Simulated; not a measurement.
# Cs3GaF6, PBE0: a self-consistent calculation at fixed positions

Program: an electronic-structure code (development build), plane waves with its own PAW datasets. The cell is a known structure type with other elements put in, at an estimated volume. It was generated, and needn't be a real material.

## Input

Lengths are in Å, energies in eV and positions fractional. Keys for the starting density, mixing and convergence are left out.

```yaml
crystal:
  lattice:
    - [0.0, 4.500882, 4.500882]
    - [4.500882, 0.0, 4.500882]
    - [4.500882, 4.500882, 0.0]
  atoms:
    - { symbol: Cs, position: [0.25, 0.25, 0.25] }
    - { symbol: Cs, position: [0.75, 0.75, 0.75] }
    - { symbol: Cs, position: [0.0, 0.0, 0.0] }
    - { symbol: Ga, position: [0.5, 0.5, 0.5] }
    - { symbol: F, position: [0.7098, 0.2902, 0.2902] }
    - { symbol: F, position: [0.2902, 0.7098, 0.2902] }
    - { symbol: F, position: [0.2902, 0.7098, 0.7098] }
    - { symbol: F, position: [0.7098, 0.2902, 0.7098] }
    - { symbol: F, position: [0.2902, 0.2902, 0.7098] }
    - { symbol: F, position: [0.7098, 0.7098, 0.2902] }
kpoints:
  mp_grid: { grid: [2, 2, 2], shift: [0, 0, 0] }
magnetization:
  spin_polarized: false
scf:
  occupations: { method: fermi_dirac }
hamiltonian:
  pseudopotentials: { kind: paw }
  xc: pbe0
basis:
  ecutwfc: 420
```

## Result

The hybrid ran on the mesh above. Its free energy and density were then corrected to a 4×4×4 mesh, by adding the change that a PBE run showed between the two meshes.

- Free energy: -25668.1026 eV per cell, -2566.8103 eV per atom (its zero depends on the PAW datasets)
- Valence electrons: 82
- k-points at the start of the run: 3
- Spin: not polarised

Electrons near each atom are the smooth valence density's integral over a sphere (radii in Å: Cs 1.40, Ga 1.40, F 0.96). The spheres may overlap, only waves up to 11 Å⁻¹ are summed, and the values aren't ionic charges.

| Atom | Electrons |
|---|---|
| Cs 1 | 6.71 |
| Cs 2 | 6.71 |
| Cs 3 | 6.86 |
| Ga 4 | 13.39 |
| F 5 | 6.77 |
| F 6 | 6.77 |
| F 7 | 6.77 |
| F 8 | 6.77 |
| F 9 | 6.77 |
| F 10 | 6.77 |

Long-wave Fourier components of the smooth valence density, as its integral over the cell times exp(-iG·r), in electrons:

| h k l | d, Å | Re | Im |
|---|---|---|---|
| 0 0 1 | 5.197 | -14.8 | 0.00 |
| 0 1 0 | 5.197 | -14.8 | 0.00 |
| 1 0 0 | 5.197 | -14.8 | 0.00 |
| 1 1 1 | 5.197 | -14.8 | 0.00 |
| 0 1 1 | 4.501 | 19.7 | 0.00 |
| 1 0 1 | 4.501 | 19.7 | 0.00 |
| 1 1 0 | 4.501 | 19.7 | 0.00 |
| 0 1 -1 | 3.183 | 10.7 | 0.00 |
| 1 0 -1 | 3.183 | 10.7 | 0.00 |
| 1 1 2 | 3.183 | 10.7 | 0.00 |
| 1 -1 0 | 3.183 | 10.7 | 0.00 |
| 1 2 1 | 3.183 | 10.7 | 0.00 |
| 2 1 1 | 3.183 | 10.7 | 0.00 |
| 0 1 2 | 2.714 | -4.11 | 0.00 |

This state isn't known to be the ground state.
